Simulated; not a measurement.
# O7TbBi2ICa3B, PBE: a self-consistent calculation at fixed positions

Program: an electronic-structure code (development build), plane waves with its own PAW datasets. The cell is a stack of two films. It was generated, and needn't be a real material.

## Input

Lengths are in Å, energies in eV and positions fractional. Keys for the starting density, mixing and convergence are left out.

```yaml
crystal:
  lattice:
    - [3.629127, -0.000324, -0.019977]
    - [-0.000771, 8.670738, 0.00052]
    - [-0.043243, 0.000473, 7.873096]
  atoms:
    - { symbol: O, position: [0.761351, 0.557772, 0.417322] }
    - { symbol: O, position: [0.26275, 0.557636, 0.138109] }
    - { symbol: O, position: [0.75617, 0.853076, 0.417803] }
    - { symbol: O, position: [0.245886, 0.849786, 0.134996] }
    - { symbol: Tb, position: [0.757117, 0.70528, 0.137995] }
    - { symbol: Bi, position: [0.261772, 0.446075, 0.411915] }
    - { symbol: Bi, position: [0.242274, 0.971385, 0.41795] }
    - { symbol: I, position: [0.761787, 0.20412, 0.139576] }
    - { symbol: O, position: [0.206029, 0.226059, 0.897141] }
    - { symbol: O, position: [0.210158, 0.549503, 0.895412] }
    - { symbol: Ca, position: [0.710262, 0.163415, 0.699222] }
    - { symbol: Ca, position: [0.703482, 0.605642, 0.702967] }
    - { symbol: O, position: [0.704312, 0.878116, 0.707078] }
    - { symbol: Ca, position: [0.209321, 0.881729, 0.891793] }
    - { symbol: B, position: [0.205629, 0.38559, 0.89658] }
kpoints:
  mp_grid: { grid: [5, 2, 3], shift: [0.0, 0.5, 0.5] }
magnetization:
  spin_polarized: false
scf:
  occupations: { method: fermi_dirac }
  lower_state_search: "off"
hamiltonian:
  pseudopotentials: { kind: paw }
  xc: pbe
basis:
  ecutwfc: 420
```

## Result

- Free energy: -51824.4731 eV per cell, -3454.9649 eV per atom (its zero depends on the PAW datasets)
- Energy extrapolated to zero smearing: -51824.0438 eV per cell
- Valence electrons: 141
- k-points at the start of the run: 15
- Spin: not polarised

Electrons near each atom are the smooth valence density's integral over a sphere (radii in Å: O 0.95, Tb 1.40, Bi 1.40, I 1.40, Ca 1.40, B 1.15). The spheres may overlap, only waves up to 11 Å⁻¹ are summed, and the values aren't ionic charges.

| Atom | Electrons |
|---|---|
| O 1 | 5.77 |
| O 2 | 5.65 |
| O 3 | 5.70 |
| O 4 | 5.77 |
| Tb 5 | 17.16 |
| Bi 6 | 13.02 |
| Bi 7 | 12.88 |
| I 8 | 15.14 |
| O 9 | 5.80 |
| O 10 | 5.77 |
| Ca 11 | 8.49 |
| Ca 12 | 8.63 |
| O 13 | 5.59 |
| Ca 14 | 8.98 |
| B 15 | 3.95 |

Long-wave Fourier components of the smooth valence density, as its integral over the cell times exp(-iG·r), in electrons:

| h k l | d, Å | Re | Im |
|---|---|---|---|
| 0 1 0 | 8.671 | -2.01 | 15.5 |
| 0 0 1 | 7.873 | 6.90 | -16.7 |
| 0 1 1 | 5.829 | 4.76 | 5.77 |
| 0 1 -1 | 5.828 | -7.08 | -3.44 |
| 0 2 0 | 4.335 | -1.46 | -4.74 |
| 0 0 2 | 3.936 | -2.47 | -2.51 |
| 0 2 1 | 3.798 | -28.2 | -7.69 |
| 0 2 -1 | 3.797 | -28.7 | -16.2 |
| 1 0 0 | 3.629 | 1.18 | 6.13 |
| 0 1 2 | 3.584 | 2.99 | -1.13 |
| 0 1 -2 | 3.584 | -5.82 | 0.04 |
| 1 -1 0 | 3.348 | 5.62 | 2.02 |
| 1 1 0 | 3.347 | -3.85 | 0.91 |
| 1 0 -1 | 3.309 | 4.17 | 0.56 |

This state isn't known to be the ground state.
